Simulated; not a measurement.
# Co6C2, r2SCAN: a self-consistent calculation at fixed positions

Program: an electronic-structure code (development build), plane waves with its own PAW datasets. The cell is a known structure type with other elements put in, at an estimated volume. It was generated, and needn't be a real material.

## Input

Lengths are in Å, energies in eV and positions fractional. Keys for the starting density, mixing and convergence are left out.

```yaml
crystal:
  lattice:
    - [2.370322, 4.105518, 0.0]
    - [-2.370322, 4.105518, 0.0]
    - [0.0, 0.0, 3.814737]
  atoms:
    - { symbol: Co, position: [0.833, 0.833, 0.25] }
    - { symbol: Co, position: [0.167, 0.666, 0.75] }
    - { symbol: Co, position: [0.334, 0.833, 0.25] }
    - { symbol: Co, position: [0.167, 0.167, 0.75] }
    - { symbol: Co, position: [0.833, 0.334, 0.25] }
    - { symbol: Co, position: [0.666, 0.167, 0.75] }
    - { symbol: C, position: [0.3333, 0.3334, 0.25] }
    - { symbol: C, position: [0.6666, 0.6667, 0.75] }
kpoints:
  mp_grid: { grid: [5, 5, 5], shift: [0.0, 0.0, 0.5] }
magnetization:
  spin_polarized: false
scf:
  occupations: { method: gaussian, width: 0.0167 }
  lower_state_search: "off"
hamiltonian:
  pseudopotentials: { kind: paw }
  xc: r2scan
basis:
  ecutwfc: 500
```

## Result

- Free energy: -31283.4718 eV per cell, -3910.4340 eV per atom (its zero depends on the PAW datasets)
- Energy extrapolated to zero smearing: -31283.4710 eV per cell
- Valence electrons: 110
- k-points at the start of the run: 27
- Spin: not polarised

Electrons near each atom are the smooth valence density's integral over a sphere (radii in Å: Co 1.39, C 1.06). The spheres may overlap, only waves up to 11 Å⁻¹ are summed, and the values aren't ionic charges.

| Atom | Electrons |
|---|---|
| Co 1 | 17.14 |
| Co 2 | 17.14 |
| Co 3 | 17.14 |
| Co 4 | 17.14 |
| Co 5 | 17.14 |
| Co 6 | 17.14 |
| C 7 | 3.56 |
| C 8 | 3.56 |

Long-wave Fourier components of the smooth valence density, as its integral over the cell times exp(-iG·r), in electrons:

| h k l | d, Å | Re | Im |
|---|---|---|---|
| 0 1 0 | 4.106 | 11.3 | 0.00 |
| 1 0 0 | 4.106 | 11.3 | 0.00 |
| 1 1 0 | 4.106 | 11.3 | 0.00 |
| 0 1 1 | 2.795 | 17.6 | 0.00 |
| 0 1 -1 | 2.795 | -17.6 | 0.00 |
| 1 0 1 | 2.795 | 17.6 | 0.00 |
| 1 0 -1 | 2.795 | -17.6 | 0.00 |
| 1 1 1 | 2.795 | -17.6 | 0.00 |
| 1 1 -1 | 2.795 | 17.6 | 0.00 |
| 1 -1 0 | 2.370 | -18.6 | 0.00 |
| 1 2 0 | 2.370 | -18.6 | 0.00 |
| 2 1 0 | 2.370 | -18.6 | 0.00 |
| 0 2 0 | 2.053 | -30.5 | 0.00 |
| 2 0 0 | 2.053 | -30.5 | 0.00 |

This state isn't known to be the ground state.
